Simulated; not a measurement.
# LuB2Ir3, r2SCAN +U with spin-orbit coupling: a self-consistent calculation at fixed positions

Program: an electronic-structure code (development build), plane waves with its own PAW datasets. The cell is a known structure type with other elements put in, then strained and with its atoms displaced. It was generated, and needn't be a real material.

## Input

Lengths are in Å, energies in eV and positions fractional. Keys for the starting density, mixing and convergence are left out.

```yaml
crystal:
  lattice:
    - [5.294442, 0.013088, -0.019074]
    - [-2.635886, 4.565849, 0.007835]
    - [-0.011674, -0.001203, 3.256112]
  atoms:
    - { symbol: Lu, position: [0.011199, 0.003431, 0.987054] }
    - { symbol: B, position: [0.315025, 0.669978, 0.986345] }
    - { symbol: B, position: [0.691408, 0.348181, 0.007097] }
    - { symbol: Ir, position: [0.493589, 0.995538, 0.509724] }
    - { symbol: Ir, position: [0.523478, 0.552782, 0.472029] }
    - { symbol: Ir, position: [0.987969, 0.53054, 0.61758] }
kpoints:
  mp_grid: { grid: [4, 4, 6], shift: [0.5, 0.0, 0.0] }
magnetization:
  noncollinear: true
  spin_orbit: true
scf:
  occupations: { method: fermi_dirac }
hamiltonian:
  pseudopotentials: { kind: paw_fr }
  xc: r2scan
  hubbard:
    projectors: all-electron-ortho-atomic
    sites: [{ species: Ir, l: d, u_eff: 5.9 }]
basis:
  ecutwfc: 500
```

## Result

- Free energy: -50792.4609 eV per cell, -8465.4101 eV per atom (its zero depends on the PAW datasets)
- Energy extrapolated to zero smearing: -50792.4303 eV per cell
- Valence electrons: 82
- k-points at the start of the run: 48
- Spin: spinor wavefunctions, with every site's spin moment under 0.01 μB

Electrons near each atom are the smooth valence density's integral over a sphere (radii in Å: Lu 1.40, B 1.15, Ir 1.40). The spheres may overlap, only waves up to 11 Å⁻¹ are summed, and the values aren't ionic charges.

| Atom | Electrons |
|---|---|
| Lu 1 | 22.86 |
| B 2 | 3.33 |
| B 3 | 3.22 |
| Ir 4 | 16.61 |
| Ir 5 | 16.57 |
| Ir 6 | 16.91 |

Eigenvalues of the Hubbard occupation matrices (spin and orbital together):

- Ir 4 5d: 0.72 0.72 0.74 0.74 0.81 0.81 0.87 0.87 0.91 0.91
- Ir 5 5d: 0.72 0.72 0.75 0.75 0.82 0.82 0.87 0.87 0.91 0.91
- Ir 6 5d: 0.74 0.74 0.75 0.75 0.79 0.79 0.86 0.86 0.90 0.90

Long-wave Fourier components of the smooth valence density, as the integral over the cell of the density times exp(-iG·r), in electrons:

| h k l | d, Å | Re | Im |
|---|---|---|---|
| 1 0 0 | 4.592 | 5.71 | 1.03 |
| 0 1 0 | 4.572 | 6.02 | 7.04 |
| 1 -1 0 | 4.572 | 5.07 | -2.37 |
| 0 0 1 | 3.256 | -8.54 | 7.67 |
| 1 0 -1 | 2.664 | 26.0 | -10.9 |
| 1 -1 -1 | 2.660 | 19.2 | 6.06 |
| 0 1 -1 | 2.653 | 21.2 | -1.97 |
| 0 1 1 | 2.651 | 19.6 | -7.17 |
| 1 0 1 | 2.648 | 25.9 | 5.76 |
| 1 1 0 | 2.647 | 7.94 | -5.20 |
| 2 -1 0 | 2.647 | 9.29 | -4.71 |
| 1 -1 1 | 2.645 | 22.8 | -7.19 |
| 1 -2 0 | 2.636 | 9.20 | -0.63 |
| 2 0 0 | 2.296 | 34.3 | -2.29 |

This state isn't known to be the ground state.
